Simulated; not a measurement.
# Mn2Cl4, PBEsol +U: a self-consistent calculation at fixed positions

Program: an electronic-structure code (development build), plane waves with its own PAW datasets. The cell is a known structure type with other elements put in, at an estimated volume. It was generated, and needn't be a real material.

## Input

Lengths are in Å, energies in eV and positions fractional. Keys for the starting density, mixing and convergence are left out.

```yaml
crystal:
  lattice:
    - [5.9739597, 0.0, 0.0]
    - [0.0, 5.9739597, 0.0]
    - [0.0, 0.0, 3.92699243]
  atoms:
    - { symbol: Mn, position: [0.0, 0.0, 0.0], spin: 5.0 }
    - { symbol: Mn, position: [0.5, 0.5, 0.5], spin: 5.0 }
    - { symbol: Cl, position: [0.304, 0.304, 0.0] }
    - { symbol: Cl, position: [0.696, 0.696, 0.0] }
    - { symbol: Cl, position: [0.804, 0.196, 0.5] }
    - { symbol: Cl, position: [0.196, 0.804, 0.5] }
kpoints:
  mp_grid: { grid: [3, 3, 5], shift: [0.5, 0.5, 0.0] }
magnetization:
  spin_polarized: true
scf:
  occupations: { method: fermi_dirac }
  lower_state_search: full
hamiltonian:
  pseudopotentials: { kind: paw }
  xc: pbesol
  hubbard:
    projectors: all-electron-ortho-atomic
    sites: [{ species: Mn, l: d, u_eff: 6.71 }]
basis:
  ecutwfc: 420
```

## Result

- Free energy: -11984.7210 eV per cell, -1997.4535 eV per atom (its zero depends on the PAW datasets)
- Energy extrapolated to zero smearing: -11984.7210 eV per cell
- Valence electrons: 58
- k-points at the start of the run: 23 (the crystal's symmetry wasn't imposed)
- Spin: collinear
- Total spin moment of the cell: about 0.0 μB

Electrons near each atom are the smooth valence density's integral over a sphere (radii in Å: Mn 1.40, Cl 1.28). The spheres may overlap, only waves up to 11 Å⁻¹ are summed, and the values aren't ionic charges. The spin moments are the program's own, from other spheres that don't overlap.

| Atom | Electrons | Spin moment, μB |
|---|---|---|
| Mn 1 | 13.73 | -4.55 |
| Mn 2 | 13.73 | 4.55 |
| Cl 3 | 6.25 | 0.01 |
| Cl 4 | 6.25 | 0.01 |
| Cl 5 | 6.25 | -0.01 |
| Cl 6 | 6.25 | -0.01 |

Long-wave Fourier components of the smooth valence density, as its integral over the cell times exp(-iG·r), in electrons:

| h k l | d, Å | Re | Im |
|---|---|---|---|
| 1 1 0 | 4.224 | 26.0 | 0.00 |
| 1 -1 0 | 4.224 | 26.0 | 0.00 |
| 0 1 1 | 3.281 | 16.2 | 0.00 |
| 0 1 -1 | 3.281 | 16.2 | 0.00 |
| 1 0 1 | 3.281 | 16.2 | 0.00 |
| 1 0 -1 | 3.281 | 16.2 | 0.00 |
| 0 2 0 | 2.987 | 9.67 | 0.00 |
| 2 0 0 | 2.987 | 9.67 | 0.00 |
| 1 1 1 | 2.876 | -11.7 | 0.00 |
| 1 1 -1 | 2.876 | -11.7 | 0.00 |
| 1 -1 1 | 2.876 | 11.7 | 0.00 |
| 1 -1 -1 | 2.876 | 11.7 | 0.00 |
| 1 2 0 | 2.672 | 6.92 | 0.00 |
| 1 -2 0 | 2.672 | -6.92 | 0.00 |

This state isn't known to be the ground state.
